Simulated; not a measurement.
# Lu2Si2F2, r2SCAN with spin-orbit coupling: a self-consistent calculation at fixed positions

Program: an electronic-structure code (development build), plane waves with its own PAW datasets. The cell is a known structure type with other elements put in, at an estimated volume. It was generated, and needn't be a real material.

## Input

Lengths are in Å, energies in eV and positions fractional. Keys for the starting density, mixing and convergence are left out.

```yaml
crystal:
  lattice:
    - [3.302047, 0.0, 0.0]
    - [0.0, 3.302047, 0.0]
    - [0.0, 0.0, 8.754473]
  atoms:
    - { symbol: Lu, position: [0.0, 0.5, 0.217] }
    - { symbol: Lu, position: [0.5, 0.0, 0.783] }
    - { symbol: Si, position: [0.0, 0.0, 0.0] }
    - { symbol: Si, position: [0.5, 0.5, 0.0] }
    - { symbol: F, position: [0.0, 0.5, 0.645] }
    - { symbol: F, position: [0.5, 0.0, 0.355] }
kpoints:
  mp_grid: { grid: [5, 5, 2], shift: [0.0, 0.0, 0.5] }
magnetization:
  noncollinear: true
  spin_orbit: true
scf:
  occupations: { method: fermi_dirac, width: 0.1132 }
hamiltonian:
  pseudopotentials: { kind: paw_fr }
  xc: r2scan
basis:
  ecutwfc: 500
```

## Result

- Free energy: -32337.3137 eV per cell, -5389.5523 eV per atom (its zero depends on the PAW datasets)
- Energy extrapolated to zero smearing: -32337.2774 eV per cell
- Valence electrons: 72
- k-points at the start of the run: 6
- Spin: spinor wavefunctions, with every site's spin moment under 0.01 μB

Electrons near each atom are the smooth valence density's integral over a sphere (radii in Å: Lu 1.40, Si 1.40, F 0.96). The spheres may overlap, only waves up to 11 Å⁻¹ are summed, and the values aren't ionic charges.

| Atom | Electrons |
|---|---|
| Lu 1 | 23.28 |
| Lu 2 | 23.28 |
| Si 3 | 4.47 |
| Si 4 | 4.47 |
| F 5 | 6.68 |
| F 6 | 6.68 |

Long-wave Fourier components of the smooth valence density, as its integral over the cell times exp(-iG·r), in electrons:

| h k l | d, Å | Re | Im |
|---|---|---|---|
| 0 0 1 | 8.755 | 8.43 | 0.00 |
| 0 0 2 | 4.377 | -35.8 | 0.00 |
| 0 1 1 | 3.090 | 0.00 | 25.5 |
| 0 1 -1 | 3.090 | 0.00 | -25.5 |
| 1 0 1 | 3.090 | 0.00 | -25.5 |
| 1 0 -1 | 3.090 | 0.00 | 25.5 |
| 0 0 3 | 2.918 | -8.24 | 0.00 |
| 0 1 2 | 2.636 | 0.00 | 22.8 |
| 0 1 -2 | 2.636 | 0.00 | -22.8 |
| 1 0 2 | 2.636 | 0.00 | -22.8 |
| 1 0 -2 | 2.636 | 0.00 | 22.8 |
| 1 1 0 | 2.335 | -37.3 | 0.00 |
| 1 -1 0 | 2.335 | -37.3 | 0.00 |
| 1 1 1 | 2.256 | 0.46 | 0.00 |

This state isn't known to be the ground state.
